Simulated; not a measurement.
# Rb2InH4, r2SCAN: a self-consistent calculation at fixed positions

Program: an electronic-structure code (development build), plane waves with its own PAW datasets. The cell is a known structure type with other elements put in, at an estimated volume. It was generated, and needn't be a real material.

## Input

Lengths are in Å, energies in eV and positions fractional. Keys for the starting density, mixing and convergence are left out.

```yaml
crystal:
  lattice:
    - [0.0, 4.456208, 0.0]
    - [4.456208, 0.0, 0.0]
    - [2.228104, 2.228104, -7.34775]
  atoms:
    - { symbol: Rb, position: [0.35, 0.35, 0.3] }
    - { symbol: Rb, position: [0.65, 0.65, 0.7] }
    - { symbol: In, position: [0.0, 0.0, 0.0] }
    - { symbol: H, position: [0.15, 0.15, 0.7] }
    - { symbol: H, position: [0.85, 0.85, 0.3] }
    - { symbol: H, position: [0.0, 0.5, 0.0] }
    - { symbol: H, position: [0.5, 0.0, 0.0] }
kpoints:
  mp_grid: { grid: [4, 4, 3], shift: [0.5, 0.5, 0.5] }
magnetization:
  spin_polarized: false
scf:
  occupations: { method: fermi_dirac, width: 0.1288 }
  lower_state_search: "off"
hamiltonian:
  pseudopotentials: { kind: paw }
  xc: r2scan
basis:
  ecutwfc: 500
```

## Result

- Free energy: -12232.0090 eV per cell, -1747.4299 eV per atom (its zero depends on the PAW datasets)
- Energy extrapolated to zero smearing: -12231.9620 eV per cell
- Valence electrons: 35
- k-points at the start of the run: 16
- Spin: not polarised

Electrons near each atom are the smooth valence density's integral over a sphere (radii in Å: Rb 1.40, In 1.40, H 0.66). The spheres may overlap, only waves up to 11 Å⁻¹ are summed, and the values aren't ionic charges.

| Atom | Electrons |
|---|---|
| Rb 1 | 7.46 |
| Rb 2 | 7.46 |
| In 3 | 11.34 |
| H 4 | 0.60 |
| H 5 | 0.60 |
| H 6 | 0.60 |
| H 7 | 0.60 |

Long-wave Fourier components of the smooth valence density, as its integral over the cell times exp(-iG·r), in electrons:

| h k l | d, Å | Re | Im |
|---|---|---|---|
| 0 0 1 | 7.348 | 8.33 | 0.00 |
| 0 1 0 | 4.264 | 3.88 | 0.00 |
| 0 1 1 | 4.264 | 3.88 | 0.00 |
| 1 0 0 | 4.264 | 3.88 | 0.00 |
| 1 0 1 | 4.264 | 3.88 | 0.00 |
| 0 0 2 | 3.674 | 0.63 | 0.00 |
| 0 1 2 | 3.296 | 15.3 | 0.00 |
| 0 1 -1 | 3.296 | 15.3 | 0.00 |
| 1 0 2 | 3.296 | 15.3 | 0.00 |
| 1 0 -1 | 3.296 | 15.3 | 0.00 |
| 1 1 1 | 3.151 | 16.9 | 0.00 |
| 1 -1 0 | 3.151 | 16.9 | 0.00 |
| 1 1 0 | 2.896 | 2.83 | 0.00 |
| 1 1 2 | 2.896 | 2.83 | 0.00 |

This state isn't known to be the ground state.
